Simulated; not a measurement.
# La3Mg3Pd3, r2SCAN: a self-consistent calculation at fixed positions

Program: an electronic-structure code (development build), plane waves with its own PAW datasets. The cell is a known structure type with other elements put in, at an estimated volume. It was generated, and needn't be a real material.

## Input

Lengths are in Å, energies in eV and positions fractional. Keys for the starting density, mixing and convergence are left out.

```yaml
crystal:
  lattice:
    - [7.473697, 0.0, 0.0]
    - [-3.736848, 6.472416, 0.0]
    - [0.0, 0.0, 4.099338]
  atoms:
    - { symbol: La, position: [0.5862, 0.0, 0.0] }
    - { symbol: La, position: [0.4138, 0.4138, 0.0] }
    - { symbol: La, position: [0.0, 0.5862, 0.0] }
    - { symbol: Mg, position: [0.2391, 0.0, 0.5] }
    - { symbol: Mg, position: [0.7609, 0.7609, 0.5] }
    - { symbol: Mg, position: [0.0, 0.2391, 0.5] }
    - { symbol: Pd, position: [0.0, 0.0, 0.0] }
    - { symbol: Pd, position: [0.6667, 0.3333, 0.5] }
    - { symbol: Pd, position: [0.3333, 0.6667, 0.5] }
kpoints:
  mp_grid: { grid: [3, 3, 5], shift: [0.0, 0.0, 0.0] }
magnetization:
  spin_polarized: false
scf:
  occupations: { method: fermi_dirac }
  lower_state_search: "off"
hamiltonian:
  pseudopotentials: { kind: paw }
  xc: r2scan
basis:
  ecutwfc: 500
```

## Result

- Free energy: -45536.1334 eV per cell, -5059.5704 eV per atom (its zero depends on the PAW datasets)
- Energy extrapolated to zero smearing: -45536.0253 eV per cell
- Valence electrons: 117
- k-points at the start of the run: 12
- Spin: not polarised

Electrons near each atom are the smooth valence density's integral over a sphere (radii in Å: La 1.40, Mg 1.40, Pd 1.40). The spheres may overlap, only waves up to 11 Å⁻¹ are summed, and the values aren't ionic charges.

| Atom | Electrons |
|---|---|
| La 1 | 8.27 |
| La 2 | 8.27 |
| La 3 | 8.27 |
| Mg 4 | 9.09 |
| Mg 5 | 9.10 |
| Mg 6 | 9.09 |
| Pd 7 | 17.46 |
| Pd 8 | 17.43 |
| Pd 9 | 17.43 |

Long-wave Fourier components of the smooth valence density, as its integral over the cell times exp(-iG·r), in electrons:

| h k l | d, Å | Re | Im |
|---|---|---|---|
| 0 1 0 | 6.472 | 4.24 | 0.00 |
| 1 0 0 | 6.472 | 4.24 | 0.00 |
| 1 -1 0 | 6.472 | 4.22 | 0.00 |
| 0 0 1 | 4.099 | -20.1 | 0.00 |
| 1 1 0 | 3.737 | 27.1 | -4.01 |
| 1 -2 0 | 3.737 | 27.1 | -4.01 |
| 2 -1 0 | 3.737 | 27.1 | 4.01 |
| 0 1 1 | 3.463 | 13.8 | 0.00 |
| 0 1 -1 | 3.463 | 13.8 | 0.00 |
| 1 0 1 | 3.463 | 13.8 | 0.00 |
| 1 0 -1 | 3.463 | 13.8 | 0.00 |
| 1 -1 1 | 3.463 | 13.9 | 0.00 |
| 1 -1 -1 | 3.463 | 13.9 | 0.00 |
| 0 2 0 | 3.236 | 1.51 | 0.00 |

This state isn't known to be the ground state.
